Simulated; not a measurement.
# Na2SO4C, r2SCAN0: a self-consistent calculation at fixed positions

Program: an electronic-structure code (development build), plane waves with its own PAW datasets. The cell is a crystal's, with a point defect. It was generated, and needn't be a real material.

## Input

Lengths are in Å, energies in eV and positions fractional. Keys for the starting density, mixing and convergence are left out.

```yaml
crystal:
  lattice:
    - [5.059144, 0.119767, 0.158823]
    - [-0.039207, 4.633423, -0.000844]
    - [-0.004137, -0.150005, 4.754655]
  atoms:
    - { symbol: Na, position: [0.99392, 0.493941, 0.513012] }
    - { symbol: Na, position: [0.4885, 0.024431, 0.501187] }
    - { symbol: S, position: [0.498435, 0.467556, 0.510188] }
    - { symbol: O, position: [0.336845, 0.339514, 0.325678] }
    - { symbol: O, position: [0.678112, 0.658505, 0.321248] }
    - { symbol: O, position: [0.3214, 0.669215, 0.677005] }
    - { symbol: O, position: [0.667707, 0.323811, 0.687663] }
    - { symbol: C, position: [0.989588, 0.018961, 0.989554] }
kpoints:
  mp_grid: { grid: [2, 3, 2], shift: [0, 0, 0] }
magnetization:
  spin_polarized: false
scf:
  occupations: { method: fermi_dirac }
hamiltonian:
  pseudopotentials: { kind: paw }
  xc: r2scan0
basis:
  ecutwfc: 500
```

## Result

The hybrid ran on the mesh above. Its free energy and density were then corrected to a 4×4×4 mesh, by adding the change that an r2SCAN run showed between the two meshes.

- Free energy: -6394.8046 eV per cell, -799.3506 eV per atom (its zero depends on the PAW datasets)
- Valence electrons: 52
- k-points at the start of the run: 8
- Spin: not polarised

Electrons near each atom are the smooth valence density's integral over a sphere (radii in Å: Na 1.40, S 1.32, O 0.95, C 1.06). The spheres may overlap, only waves up to 11 Å⁻¹ are summed, and the values aren't ionic charges.

| Atom | Electrons |
|---|---|
| Na 1 | 9.18 |
| Na 2 | 9.80 |
| S 3 | 11.19 |
| O 4 | 6.26 |
| O 5 | 5.94 |
| O 6 | 6.05 |
| O 7 | 6.17 |
| C 8 | 2.87 |

Long-wave Fourier components of the smooth valence density, as its integral over the cell times exp(-iG·r), in electrons:

| h k l | d, Å | Re | Im |
|---|---|---|---|
| 1 0 0 | 5.060 | -11.3 | 0.02 |
| 0 0 1 | 4.753 | -25.8 | 1.23 |
| 0 1 0 | 4.631 | -11.7 | -2.61 |
| 1 0 1 | 3.518 | 9.52 | 1.31 |
| 1 1 0 | 3.444 | -3.62 | 1.16 |
| 1 0 -1 | 3.413 | 8.44 | 0.20 |
| 1 -1 0 | 3.389 | -4.41 | -2.15 |
| 0 1 -1 | 3.371 | 8.85 | 1.42 |
| 0 1 1 | 3.264 | 9.09 | 1.48 |
| 1 -1 1 | 2.818 | 10.8 | -10.5 |
| 1 1 -1 | 2.793 | 11.6 | -12.4 |
| 1 1 1 | 2.784 | 10.9 | 10.4 |
| 1 -1 -1 | 2.704 | 11.0 | 14.4 |
| 2 0 0 | 2.530 | 6.95 | 1.79 |

This state isn't known to be the ground state.
